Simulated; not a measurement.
# Zn4Sn4Sc5F15, r2SCAN: a self-consistent calculation at fixed positions

Program: an electronic-structure code (development build), plane waves with its own PAW datasets. The cell is a stack of two films. It was generated, and needn't be a real material.

## Input

Lengths are in Å, energies in eV and positions fractional. Keys for the starting density, mixing and convergence are left out.

```yaml
crystal:
  lattice:
    - [4.325058, 0.012766, -0.004472]
    - [0.026746, 4.000847, 0.011044]
    - [-0.030294, 0.081176, 29.404234]
  atoms:
    - { symbol: Zn, position: [0.613706, 0.095806, 0.042524] }
    - { symbol: Zn, position: [0.61887, 0.109454, 0.207764] }
    - { symbol: Sn, position: [0.116813, 0.598496, 0.042091] }
    - { symbol: Sn, position: [0.12099, 0.610298, 0.206057] }
    - { symbol: Sn, position: [0.609797, 0.603792, 0.125181] }
    - { symbol: Sn, position: [0.625089, 0.598081, 0.290557] }
    - { symbol: Zn, position: [0.112401, 0.094974, 0.12728] }
    - { symbol: Zn, position: [0.117472, 0.099602, 0.29209] }
    - { symbol: Sc, position: [0.605974, 0.185075, 0.44694] }
    - { symbol: Sc, position: [0.609174, 0.207399, 0.575855] }
    - { symbol: Sc, position: [0.621145, 0.221559, 0.70552] }
    - { symbol: Sc, position: [0.628619, 0.219856, 0.835542] }
    - { symbol: Sc, position: [0.62623, 0.223674, 0.965642] }
    - { symbol: F, position: [0.871134, 0.913541, 0.382682] }
    - { symbol: F, position: [0.877714, 0.911701, 0.510401] }
    - { symbol: F, position: [0.895996, 0.940732, 0.640455] }
    - { symbol: F, position: [0.895738, 0.931318, 0.771766] }
    - { symbol: F, position: [0.910414, 0.949065, 0.900523] }
    - { symbol: F, position: [0.093747, 0.463787, 0.410005] }
    - { symbol: F, position: [0.113109, 0.48749, 0.541379] }
    - { symbol: F, position: [0.118067, 0.486291, 0.672337] }
    - { symbol: F, position: [0.116598, 0.485969, 0.801565] }
    - { symbol: F, position: [0.134332, 0.491384, 0.930138] }
    - { symbol: F, position: [0.316806, 0.685658, 0.352179] }
    - { symbol: F, position: [0.324682, 0.696382, 0.483254] }
    - { symbol: F, position: [0.34167, 0.709999, 0.612062] }
    - { symbol: F, position: [0.352183, 0.726006, 0.741145] }
    - { symbol: F, position: [0.353952, 0.725098, 0.872961] }
kpoints:
  mp_grid: { grid: [4, 5, 1], shift: [0.0, 0.5, 0.5] }
magnetization:
  spin_polarized: false
scf:
  occupations: { method: fermi_dirac }
  lower_state_search: "off"
hamiltonian:
  pseudopotentials: { kind: paw }
  xc: r2scan
basis:
  ecutwfc: 500
```

## Result

- Free energy: -60305.8866 eV per cell, -2153.7817 eV per atom (its zero depends on the PAW datasets)
- Energy extrapolated to zero smearing: -60305.7831 eV per cell
- Valence electrons: 264
- k-points at the start of the run: 11
- Spin: not polarised

Electrons near each atom are the smooth valence density's integral over a sphere (radii in Å: Zn 1.40, Sn 1.40, Sc 1.40, F 0.96). The spheres may overlap, only waves up to 11 Å⁻¹ are summed, and the values aren't ionic charges.

| Atom | Electrons |
|---|---|
| Zn 1 | 11.34 |
| Zn 2 | 11.10 |
| Sn 3 | 12.13 |
| Sn 4 | 12.20 |
| Sn 5 | 12.20 |
| Sn 6 | 12.04 |
| Zn 7 | 11.09 |
| Zn 8 | 10.91 |
| Sc 9 | 8.78 |
| Sc 10 | 8.79 |
| Sc 11 | 8.78 |
| Sc 12 | 8.79 |
| Sc 13 | 9.20 |
| F 14 | 6.59 |
| F 15 | 6.62 |
| F 16 | 6.61 |
| F 17 | 6.61 |
| F 18 | 6.62 |
| F 19 | 6.59 |
| F 20 | 6.61 |
| F 21 | 6.61 |
| F 22 | 6.61 |
| F 23 | 6.61 |
| F 24 | 6.60 |
| F 25 | 6.62 |
| F 26 | 6.61 |
| F 27 | 6.61 |
| F 28 | 6.61 |

Long-wave Fourier components of the smooth valence density, as its integral over the cell times exp(-iG·r), in electrons:

| h k l | d, Å | Re | Im |
|---|---|---|---|
| 0 0 1 | 29.404 | 7.25 | -15.3 |
| 0 0 2 | 14.702 | -7.54 | -10.9 |
| 0 0 3 | 9.801 | -5.57 | -0.38 |
| 0 0 4 | 7.351 | 0.15 | -4.63 |
| 0 0 5 | 5.881 | -6.05 | -6.53 |
| 0 0 6 | 4.901 | -2.46 | -1.83 |
| 1 0 0 | 4.325 | 3.48 | -1.81 |
| 1 0 -1 | 4.280 | -1.82 | 3.71 |
| 1 0 1 | 4.277 | -4.53 | 3.94 |
| 0 0 7 | 4.200 | 0.49 | -9.42 |
| 1 0 -2 | 4.151 | -2.52 | -0.84 |
| 1 0 2 | 4.147 | 0.10 | 7.57 |
| 0 1 0 | 4.001 | -2.72 | 5.45 |
| 0 1 1 | 3.967 | 4.02 | -8.32 |

This state isn't known to be the ground state.
